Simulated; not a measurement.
# W2Ba4Zn2O11, LDA: a self-consistent calculation at fixed positions

Program: an electronic-structure code (development build), plane waves with its own PAW datasets. The cell is a crystal's, with a point defect. It was generated, and needn't be a real material.

## Input

Lengths are in Å, energies in eV and positions fractional. Keys for the starting density, mixing and convergence are left out.

```yaml
crystal:
  lattice:
    - [-4.009035, 8.171034, 4.106166]
    - [4.1736, 0.100488, 4.069755]
    - [4.158949, 4.102904, 0.11514]
  atoms:
    - { symbol: W, position: [0.000907, 0.007162, 0.00185] }
    - { symbol: W, position: [0.502777, 0.512256, 0.988551] }
    - { symbol: Ba, position: [0.125647, 0.379737, 0.254808] }
    - { symbol: Ba, position: [0.623833, 0.863004, 0.257757] }
    - { symbol: Ba, position: [0.372616, 0.122387, 0.75237] }
    - { symbol: Ba, position: [0.874474, 0.608501, 0.755915] }
    - { symbol: Zn, position: [0.254902, 0.736982, 0.497502] }
    - { symbol: Zn, position: [0.751028, 0.248077, 0.495187] }
    - { symbol: O, position: [0.386802, 0.616431, 0.211473] }
    - { symbol: O, position: [0.887375, 0.108192, 0.213295] }
    - { symbol: O, position: [0.112369, 0.893812, 0.216179] }
    - { symbol: O, position: [0.614061, 0.375381, 0.237703] }
    - { symbol: O, position: [0.109631, 0.89142, 0.775973] }
    - { symbol: O, position: [0.609512, 0.379572, 0.781474] }
    - { symbol: O, position: [0.386504, 0.615984, 0.768372] }
    - { symbol: O, position: [0.894028, 0.119624, 0.771528] }
    - { symbol: O, position: [0.116708, 0.338384, 0.776779] }
    - { symbol: O, position: [0.382912, 0.167466, 0.237617] }
    - { symbol: O, position: [0.895529, 0.664892, 0.22115] }
kpoints:
  mp_grid: { grid: [2, 4, 4], shift: [0.5, 0.0, 0.5] }
magnetization:
  spin_polarized: false
scf:
  occupations: { method: fermi_dirac }
  lower_state_search: "off"
hamiltonian:
  pseudopotentials: { kind: paw }
  xc: lda
basis:
  ecutwfc: 420
```

## Result

- Free energy: -55993.1036 eV per cell, -2947.0055 eV per atom (its zero depends on the PAW datasets)
- Energy extrapolated to zero smearing: -55993.0810 eV per cell
- Valence electrons: 158
- k-points at the start of the run: 16
- Spin: not polarised

Electrons near each atom are the smooth valence density's integral over a sphere (radii in Å: W 1.40, Ba 1.40, Zn 1.40, O 0.95). The spheres may overlap, only waves up to 11 Å⁻¹ are summed, and the values aren't ionic charges.

| Atom | Electrons |
|---|---|
| W 1 | 15.15 |
| W 2 | 13.86 |
| Ba 3 | 7.39 |
| Ba 4 | 7.39 |
| Ba 5 | 7.39 |
| Ba 6 | 7.39 |
| Zn 7 | 11.13 |
| Zn 8 | 11.09 |
| O 9 | 5.76 |
| O 10 | 5.83 |
| O 11 | 5.81 |
| O 12 | 5.69 |
| O 13 | 5.74 |
| O 14 | 5.73 |
| O 15 | 5.74 |
| O 16 | 5.79 |
| O 17 | 5.81 |
| O 18 | 5.71 |
| O 19 | 5.79 |

Long-wave Fourier components of the smooth valence density, as its integral over the cell times exp(-iG·r), in electrons:

| h k l | d, Å | Re | Im |
|---|---|---|---|
| 1 0 0 | 9.379 | 4.66 | -4.39 |
| 0 1 1 | 5.026 | 5.49 | -3.42 |
| 1 0 1 | 4.872 | 5.72 | 2.61 |
| 0 1 0 | 4.844 | -3.46 | -4.93 |
| 1 1 1 | 4.816 | 12.0 | 3.39 |
| 2 0 0 | 4.689 | 9.98 | 5.28 |
| 1 -1 0 | 4.659 | 9.10 | -2.90 |
| 0 0 1 | 4.636 | 9.70 | -4.84 |
| 1 -1 -1 | 4.124 | 33.6 | -0.70 |
| 2 0 1 | 4.067 | 33.2 | 0.74 |
| 1 1 0 | 4.019 | 43.0 | 0.33 |
| 2 1 1 | 3.797 | -1.13 | -4.20 |
| 2 -1 0 | 3.721 | 5.08 | 1.81 |
| 1 0 -1 | 3.684 | -1.38 | -3.46 |

This state isn't known to be the ground state.
